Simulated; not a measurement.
# F6CoSn, r2SCAN +U: a self-consistent calculation at fixed positions

Program: an electronic-structure code (development build), plane waves with its own PAW datasets. The cell matches entry 1537435 of the Crystallography Open Database, at 1.046 times its volume per atom.

## Input

Lengths are in Å, energies in eV and positions fractional. Keys for the starting density, mixing and convergence are left out.

```yaml
crystal:
  lattice:
    - [2.64506508, 1.52713297, 4.71485516]
    - [-2.64506508, 1.52713297, 4.71485516]
    - [0.0, -3.05425579, 4.71485516]
  atoms:
    - { symbol: F, position: [0.421, 0.809, 0.019] }
    - { symbol: F, position: [0.019, 0.421, 0.809] }
    - { symbol: F, position: [0.809, 0.019, 0.421] }
    - { symbol: F, position: [0.579, 0.191, 0.981] }
    - { symbol: F, position: [0.981, 0.579, 0.191] }
    - { symbol: F, position: [0.191, 0.981, 0.579] }
    - { symbol: Co, position: [0.5, 0.5, 0.5] }
    - { symbol: Sn, position: [0.0, 0.0, 0.0] }
kpoints:
  mp_grid: { grid: [4, 4, 4], shift: [0.5, 0.5, 0.5] }
magnetization:
  spin_polarized: true
scf:
  occupations: { method: cold, width: 0.1657 }
hamiltonian:
  pseudopotentials: { kind: paw }
  xc: r2scan
  hubbard:
    projectors: all-electron-ortho-atomic
    sites: [{ species: Co, l: d, u_eff: 1.56 }]
basis:
  ecutwfc: 500
```

## Result

- Free energy: -16029.1286 eV per cell, -2003.6411 eV per atom (its zero depends on the PAW datasets)
- Energy extrapolated to zero smearing: -16029.1286 eV per cell
- Valence electrons: 73
- k-points at the start of the run: 12
- Spin: collinear
- Total spin moment of the cell: about 3.0 μB

Electrons near each atom are the smooth valence density's integral over a sphere (radii in Å: F 0.96, Co 1.39, Sn 1.40). The spheres may overlap, only waves up to 11 Å⁻¹ are summed, and the values aren't ionic charges. The spin moments are the program's own, from other spheres that don't overlap.

| Atom | Electrons | Spin moment, μB |
|---|---|---|
| F 1 | 6.70 | 0.01 |
| F 2 | 6.70 | 0.01 |
| F 3 | 6.70 | 0.01 |
| F 4 | 6.70 | 0.01 |
| F 5 | 6.70 | 0.01 |
| F 6 | 6.70 | 0.01 |
| Co 7 | 15.28 | 2.80 |
| Sn 8 | 12.57 | 0.00 |

Eigenvalues of the Hubbard occupation matrices (spin up; spin down):

- Co 7 3d: 1.00 1.00 1.00 1.00 1.00; 0.01 0.05 0.05 1.00 1.00

Long-wave Fourier components of the smooth valence density, as its integral over the cell times exp(-iG·r), in electrons:

| h k l | d, Å | Re | Im |
|---|---|---|---|
| 1 1 1 | 4.715 | -3.64 | 0.00 |
| 0 0 1 | 4.359 | 2.08 | 0.00 |
| 0 1 0 | 4.359 | 2.08 | 0.00 |
| 1 0 0 | 4.359 | 2.08 | 0.00 |
| 0 1 1 | 3.845 | 18.8 | 0.00 |
| 1 1 0 | 3.845 | 18.8 | 0.00 |
| 1 0 1 | 3.845 | 18.8 | 0.00 |
| 1 2 1 | 2.799 | 23.0 | 0.00 |
| 1 1 2 | 2.799 | 23.0 | 0.00 |
| 2 1 1 | 2.799 | 23.0 | 0.00 |
| 0 1 -1 | 2.645 | 5.21 | 0.00 |
| 1 0 -1 | 2.645 | 5.21 | 0.00 |
| 1 -1 0 | 2.645 | 5.21 | 0.00 |
| 1 2 2 | 2.407 | -9.02 | 0.00 |

This state isn't known to be the ground state.
